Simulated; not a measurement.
# PbO6H4, BLYP: a self-consistent calculation at fixed positions

Program: an electronic-structure code (development build), plane waves with its own PAW datasets. The system is an isolated atom, molecule or cluster in a periodic box.

## Input

Lengths are in Å, energies in eV and positions fractional. Keys for the starting density, mixing and convergence are left out.

```yaml
crystal:
  lattice:
    - [12.171377, 0.0, 0.0]
    - [0.0, 12.171377, 0.0]
    - [0.0, 0.0, 12.171377]
  atoms:
    - { symbol: Pb, position: [0.5, 0.5, 0.5] }
    - { symbol: O, position: [0.645029293, 0.5, 0.5] }
    - { symbol: O, position: [0.5, 0.645029293, 0.5] }
    - { symbol: O, position: [0.328547106, 0.5, 0.5] }
    - { symbol: H, position: [0.294861517, 0.5, 0.572300776] }
    - { symbol: O, position: [0.5, 0.328547106, 0.5] }
    - { symbol: H, position: [0.5, 0.294861517, 0.572300776] }
    - { symbol: O, position: [0.5, 0.5, 0.671452894] }
    - { symbol: H, position: [0.5, 0.572300776, 0.705138483] }
    - { symbol: O, position: [0.5, 0.5, 0.328547106] }
    - { symbol: H, position: [0.5, 0.572300776, 0.294861517] }
kpoints:
  mp_grid: { grid: [1, 1, 1], shift: [0.0, 0.0, 0.0] }
magnetization:
  spin_polarized: false
scf:
  occupations: { method: fermi_dirac }
  lower_state_search: "off"
hamiltonian:
  pseudopotentials: { kind: paw }
  xc: blyp
basis:
  ecutwfc: 420
```

## Result

- Free energy: -15396.3544 eV per cell, -1399.6686 eV per atom (its zero depends on the PAW datasets)
- Energy extrapolated to zero smearing: -15396.1153 eV per cell
- Valence electrons: 54
- k-points at the start of the run: 1
- Spin: not polarised

Electrons near each atom are the smooth valence density's integral over a sphere (radii in Å: Pb 1.40, O 0.95, H 0.66). The spheres may overlap, only waves up to 11 Å⁻¹ are summed, and the values aren't ionic charges.

| Atom | Electrons |
|---|---|
| Pb 1 | 13.35 |
| O 2 | 5.54 |
| O 3 | 5.57 |
| O 4 | 5.70 |
| H 5 | 1.03 |
| O 6 | 5.70 |
| H 7 | 1.03 |
| O 8 | 5.74 |
| H 9 | 1.03 |
| O 10 | 5.71 |
| H 11 | 1.03 |

Long-wave Fourier components of the smooth valence density, as its integral over the cell times exp(-iG·r), in electrons:

| h k l | d, Å | Re | Im |
|---|---|---|---|
| 0 0 1 | 12.171 | -44.8 | 0.63 |
| 0 1 0 | 12.171 | -46.2 | -0.69 |
| 1 0 0 | 12.171 | -46.3 | -1.32 |
| 0 1 1 | 8.607 | 37.8 | 0.56 |
| 0 1 -1 | 8.607 | 37.3 | 1.42 |
| 1 0 1 | 8.607 | 37.8 | 0.81 |
| 1 0 -1 | 8.607 | 37.3 | 1.66 |
| 1 1 0 | 8.607 | 38.9 | 1.96 |
| 1 -1 0 | 8.607 | 38.9 | 0.61 |
| 1 1 1 | 7.027 | -31.2 | -1.94 |
| 1 1 -1 | 7.027 | -30.1 | -2.40 |
| 1 -1 1 | 7.027 | -30.7 | 0.00 |
| 1 -1 -1 | 7.027 | -30.7 | -0.46 |
| 0 0 2 | 6.086 | 27.4 | -1.01 |

This state isn't known to be the ground state.
